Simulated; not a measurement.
# Pb2Tl3Zr2S8, a composed functional: a self-consistent calculation at fixed positions

Program: an electronic-structure code (development build), plane waves with its own PAW datasets. The cell is a crystal's, with a point defect. It was generated, and needn't be a real material.

## Input

Lengths are in Å, energies in eV and positions fractional. Keys for the starting density, mixing and convergence are left out.

```yaml
crystal:
  lattice:
    - [-0.069163, 8.274841, 0.09233]
    - [7.678989, -4.202488, -0.004016]
    - [2.149825, -0.090308, -6.443219]
  atoms:
    - { symbol: Pb, position: [0.620684, 0.001644, 0.745196] }
    - { symbol: Pb, position: [0.374463, 0.004388, 0.237002] }
    - { symbol: Tl, position: [0.628668, 0.507768, 0.756879] }
    - { symbol: Tl, position: [0.120026, 0.499639, 0.72659] }
    - { symbol: Tl, position: [0.878413, 0.491195, 0.270998] }
    - { symbol: Zr, position: [0.116443, 0.996692, 0.76752] }
    - { symbol: Zr, position: [0.873291, 0.003822, 0.251679] }
    - { symbol: S, position: [0.210937, 0.199166, 0.994701] }
    - { symbol: S, position: [0.018526, 0.809607, 0.50822] }
    - { symbol: S, position: [0.80511, 0.808365, 0.999722] }
    - { symbol: S, position: [0.999357, 0.19465, 0.502919] }
    - { symbol: S, position: [0.445342, 0.215553, 0.541091] }
    - { symbol: S, position: [0.240902, 0.786288, 0.961878] }
    - { symbol: S, position: [0.558293, 0.795668, 0.454542] }
    - { symbol: S, position: [0.764736, 0.214483, 0.044834] }
kpoints:
  mp_grid: { grid: [3, 3, 3], shift: [0.5, 0.5, 0.5] }
magnetization:
  spin_polarized: false
scf:
  occupations: { method: gaussian, width: 0.0351 }
  lower_state_search: "off"
hamiltonian:
  pseudopotentials: { kind: paw }
  xc: { exchange: slater, correlation: pbe }
basis:
  ecutwfc: 420
```

## Result

- Free energy: -71061.7480 eV per cell, -4737.4499 eV per atom (its zero depends on the PAW datasets)
- Energy extrapolated to zero smearing: -71061.7460 eV per cell
- Valence electrons: 139
- k-points at the start of the run: 14
- Spin: not polarised

Electrons near each atom are the smooth valence density's integral over a sphere (radii in Å: Pb 1.40, Tl 1.40, Zr 1.40, S 1.32). The spheres may overlap, only waves up to 11 Å⁻¹ are summed, and the values aren't ionic charges.

| Atom | Electrons |
|---|---|
| Pb 1 | 11.84 |
| Pb 2 | 11.86 |
| Tl 3 | 11.11 |
| Tl 4 | 11.12 |
| Tl 5 | 11.12 |
| Zr 6 | 10.01 |
| Zr 7 | 9.97 |
| S 8 | 5.24 |
| S 9 | 5.20 |
| S 10 | 5.24 |
| S 11 | 5.21 |
| S 12 | 5.12 |
| S 13 | 5.18 |
| S 14 | 5.19 |
| S 15 | 5.20 |

Long-wave Fourier components of the smooth valence density, as its integral over the cell times exp(-iG·r), in electrons:

| h k l | d, Å | Re | Im |
|---|---|---|---|
| 0 1 0 | 7.264 | 23.1 | -0.83 |
| 1 -1 0 | 7.217 | -6.81 | -7.76 |
| 1 0 0 | 7.161 | 10.4 | 7.82 |
| 0 0 1 | 6.454 | -1.02 | 11.1 |
| 0 1 1 | 5.804 | 2.03 | -10.3 |
| 1 -1 -1 | 5.290 | 5.48 | -10.2 |
| 1 0 1 | 5.149 | 7.53 | -7.34 |
| 1 0 -1 | 4.504 | -6.05 | 5.04 |
| 1 -1 1 | 4.442 | -5.61 | 5.45 |
| 0 1 -1 | 4.217 | 4.48 | 9.20 |
| 1 -2 0 | 4.196 | 4.74 | 5.54 |
| 1 1 0 | 4.163 | -9.01 | -6.48 |
| 2 -1 0 | 4.136 | -3.47 | 8.78 |
| 1 -2 -1 | 4.080 | -5.82 | 6.30 |

This state isn't known to be the ground state.
